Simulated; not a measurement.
# AgHg2Ir, PBE: a self-consistent calculation at fixed positions

Program: an electronic-structure code (development build), plane waves with its own PAW datasets. The cell is a known structure type with other elements put in, then strained and with its atoms displaced. It was generated, and needn't be a real material.

## Input

Lengths are in Å, energies in eV and positions fractional. Keys for the starting density, mixing and convergence are left out.

```yaml
crystal:
  lattice:
    - [3.910903, 0.095923, -0.022151]
    - [0.095923, 4.061261, 0.040993]
    - [-0.021671, 0.040104, 3.939432]
  atoms:
    - { symbol: Ag, position: [0.99071, 0.002943, 0.032287] }
    - { symbol: Hg, position: [0.006254, 0.507806, 0.489968] }
    - { symbol: Hg, position: [0.517289, 0.971101, 0.494967] }
    - { symbol: Ir, position: [0.507445, 0.509295, 0.975042] }
kpoints:
  mp_grid: { grid: [5, 5, 5], shift: [0.0, 0.5, 0.0] }
magnetization:
  spin_polarized: false
scf:
  occupations: { method: fermi_dirac }
  lower_state_search: "off"
hamiltonian:
  pseudopotentials: { kind: paw }
  xc: pbe
basis:
  ecutwfc: 420
```

## Result

- Free energy: -47150.1274 eV per cell, -11787.5319 eV per atom (its zero depends on the PAW datasets)
- Energy extrapolated to zero smearing: -47150.1116 eV per cell
- Valence electrons: 76
- k-points at the start of the run: 63
- Spin: not polarised

Electrons near each atom are the smooth valence density's integral over a sphere (radii in Å: Ag 1.40, Hg 1.40, Ir 1.40). The spheres may overlap, only waves up to 11 Å⁻¹ are summed, and the values aren't ionic charges.

| Atom | Electrons |
|---|---|
| Ag 1 | 18.43 |
| Hg 2 | 18.97 |
| Hg 3 | 18.97 |
| Ir 4 | 16.06 |

Long-wave Fourier components of the smooth valence density, as its integral over the cell times exp(-iG·r), in electrons:

| h k l | d, Å | Re | Im |
|---|---|---|---|
| 0 1 0 | 4.057 | 2.16 | 3.95 |
| 0 0 1 | 3.939 | -3.15 | -2.46 |
| 1 0 0 | 3.907 | 2.47 | 2.47 |
| 1 1 0 | 2.885 | -2.28 | -0.34 |
| 0 1 1 | 2.856 | 2.71 | -5.98 |
| 0 1 -1 | 2.797 | 2.78 | 1.14 |
| 1 0 -1 | 2.791 | 2.44 | 4.53 |
| 1 0 1 | 2.757 | 2.62 | -3.89 |
| 1 -1 0 | 2.749 | -1.77 | 4.21 |
| 1 1 1 | 2.334 | 36.5 | -0.51 |
| 1 1 -1 | 2.321 | 35.7 | -0.53 |
| 1 -1 -1 | 2.278 | 34.6 | -1.75 |
| 1 -1 1 | 2.231 | 34.1 | -1.72 |
| 0 2 0 | 2.029 | 29.6 | 1.03 |

This state isn't known to be the ground state.
